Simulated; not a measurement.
# Te2Ba2Ag2, PBE: a self-consistent calculation at fixed positions

Program: an electronic-structure code (development build), plane waves with its own PAW datasets. The cell is a known structure type with other elements put in, then strained and with its atoms displaced. It was generated, and needn't be a real material.

## Input

Lengths are in Å, energies in eV and positions fractional. Keys for the starting density, mixing and convergence are left out.

```yaml
crystal:
  lattice:
    - [2.474248, 4.283872, -0.247425]
    - [-2.792978, 4.467891, -0.091824]
    - [-0.287327, -0.361677, 8.978202]
  atoms:
    - { symbol: Te, position: [0.292373, 0.363043, 0.7394] }
    - { symbol: Te, position: [0.694458, 0.630602, 0.234818] }
    - { symbol: Ba, position: [0.339403, 0.286684, 0.26122] }
    - { symbol: Ba, position: [0.67538, 0.698966, 0.74487] }
    - { symbol: Ag, position: [0.012785, 0.940143, 0.038152] }
    - { symbol: Ag, position: [0.001265, 0.954733, 0.488036] }
kpoints:
  mp_grid: { grid: [4, 4, 2], shift: [0.0, 0.5, 0.5] }
magnetization:
  spin_polarized: false
scf:
  occupations: { method: gaussian, width: 0.2767 }
  lower_state_search: "off"
hamiltonian:
  pseudopotentials: { kind: paw }
  xc: pbe
basis:
  ecutwfc: 420
```

## Result

- Free energy: -41041.2524 eV per cell, -6840.2087 eV per atom (its zero depends on the PAW datasets)
- Energy extrapolated to zero smearing: -41041.1852 eV per cell
- Valence electrons: 90
- k-points at the start of the run: 16
- Spin: not polarised

Electrons near each atom are the smooth valence density's integral over a sphere (radii in Å: Te 1.40, Ba 1.40, Ag 1.40). The spheres may overlap, only waves up to 11 Å⁻¹ are summed, and the values aren't ionic charges.

| Atom | Electrons |
|---|---|
| Te 1 | 14.28 |
| Te 2 | 14.24 |
| Ba 3 | 7.50 |
| Ba 4 | 7.52 |
| Ag 5 | 17.87 |
| Ag 6 | 17.90 |

Long-wave Fourier components of the smooth valence density, as its integral over the cell times exp(-iG·r), in electrons:

| h k l | d, Å | Re | Im |
|---|---|---|---|
| 0 0 1 | 8.944 | -0.94 | -5.56 |
| 0 1 0 | 4.653 | 9.89 | 9.75 |
| 0 0 2 | 4.472 | -6.86 | -8.39 |
| 1 1 0 | 4.356 | 9.36 | 8.03 |
| 1 0 0 | 4.354 | 18.0 | -1.44 |
| 0 1 1 | 4.152 | 7.98 | -1.81 |
| 0 1 -1 | 4.104 | -9.89 | 7.36 |
| 1 0 -1 | 4.071 | -13.2 | 4.28 |
| 1 1 -1 | 4.050 | 11.1 | 4.16 |
| 1 1 1 | 3.796 | -11.3 | -7.15 |
| 1 0 1 | 3.775 | 12.3 | -2.43 |
| 1 0 -2 | 3.280 | 34.4 | 2.42 |
| 1 1 -2 | 3.257 | 39.7 | 10.2 |
| 0 1 2 | 3.248 | 41.9 | 6.79 |

This state isn't known to be the ground state.
